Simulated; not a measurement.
# BSiTm2Cu2, r2SCAN: a self-consistent calculation at fixed positions

Program: an electronic-structure code (development build), plane waves with its own PAW datasets. The cell is a crystal's, with a point defect. It was generated, and needn't be a real material.

## Input

Lengths are in Å, energies in eV and positions fractional. Keys for the starting density, mixing and convergence are left out.

```yaml
crystal:
  lattice:
    - [4.147272, 0.006577, 0.023928]
    - [-2.06794, 3.589617, 0.018199]
    - [0.041512, 0.060425, 6.991695]
  atoms:
    - { symbol: B, position: [0.329888, 0.68324, 0.740779] }
    - { symbol: Si, position: [0.633066, 0.333103, 0.262747] }
    - { symbol: Tm, position: [0.032782, 0.026529, 0.010377] }
    - { symbol: Tm, position: [0.993934, 0.01453, 0.491207] }
    - { symbol: Cu, position: [0.338965, 0.663251, 0.238338] }
    - { symbol: Cu, position: [0.667462, 0.316765, 0.736011] }
kpoints:
  mp_grid: { grid: [5, 5, 3], shift: [0.5, 0.0, 0.5] }
magnetization:
  spin_polarized: false
scf:
  occupations: { method: fermi_dirac }
  lower_state_search: standard
hamiltonian:
  pseudopotentials: { kind: paw }
  xc: r2scan
basis:
  ecutwfc: 500
```

## Result

- Free energy: -39903.0276 eV per cell, -6650.5046 eV per atom (its zero depends on the PAW datasets)
- Energy extrapolated to zero smearing: -39902.7086 eV per cell
- Valence electrons: 91
- k-points at the start of the run: 38
- Spin: not polarised

Electrons near each atom are the smooth valence density's integral over a sphere (radii in Å: B 1.15, Si 1.40, Tm 1.40, Cu 1.40). The spheres may overlap, only waves up to 11 Å⁻¹ are summed, and the values aren't ionic charges.

| Atom | Electrons |
|---|---|
| B 1 | 2.36 |
| Si 2 | 3.61 |
| Tm 3 | 20.88 |
| Tm 4 | 20.91 |
| Cu 5 | 18.91 |
| Cu 6 | 18.55 |

Long-wave Fourier components of the smooth valence density, as its integral over the cell times exp(-iG·r), in electrons:

| h k l | d, Å | Re | Im |
|---|---|---|---|
| 0 0 1 | 6.991 | -0.70 | -3.15 |
| 1 0 0 | 3.596 | 16.1 | -2.85 |
| 0 1 0 | 3.592 | 18.2 | -5.27 |
| 1 -1 0 | 3.587 | 16.5 | 2.68 |
| 0 0 2 | 3.495 | -0.04 | -5.27 |
| 1 0 1 | 3.223 | -23.8 | -7.30 |
| 0 1 1 | 3.218 | 23.6 | 0.73 |
| 1 -1 1 | 3.193 | 23.5 | -5.25 |
| 1 -1 -1 | 3.189 | -22.5 | 3.92 |
| 1 0 -1 | 3.174 | 23.4 | -4.77 |
| 0 1 -1 | 3.173 | -23.7 | 1.16 |
| 1 0 2 | 2.530 | 41.8 | -0.19 |
| 0 1 2 | 2.527 | 40.1 | -1.54 |
| 1 -1 2 | 2.505 | 41.8 | 1.83 |

This state isn't known to be the ground state.
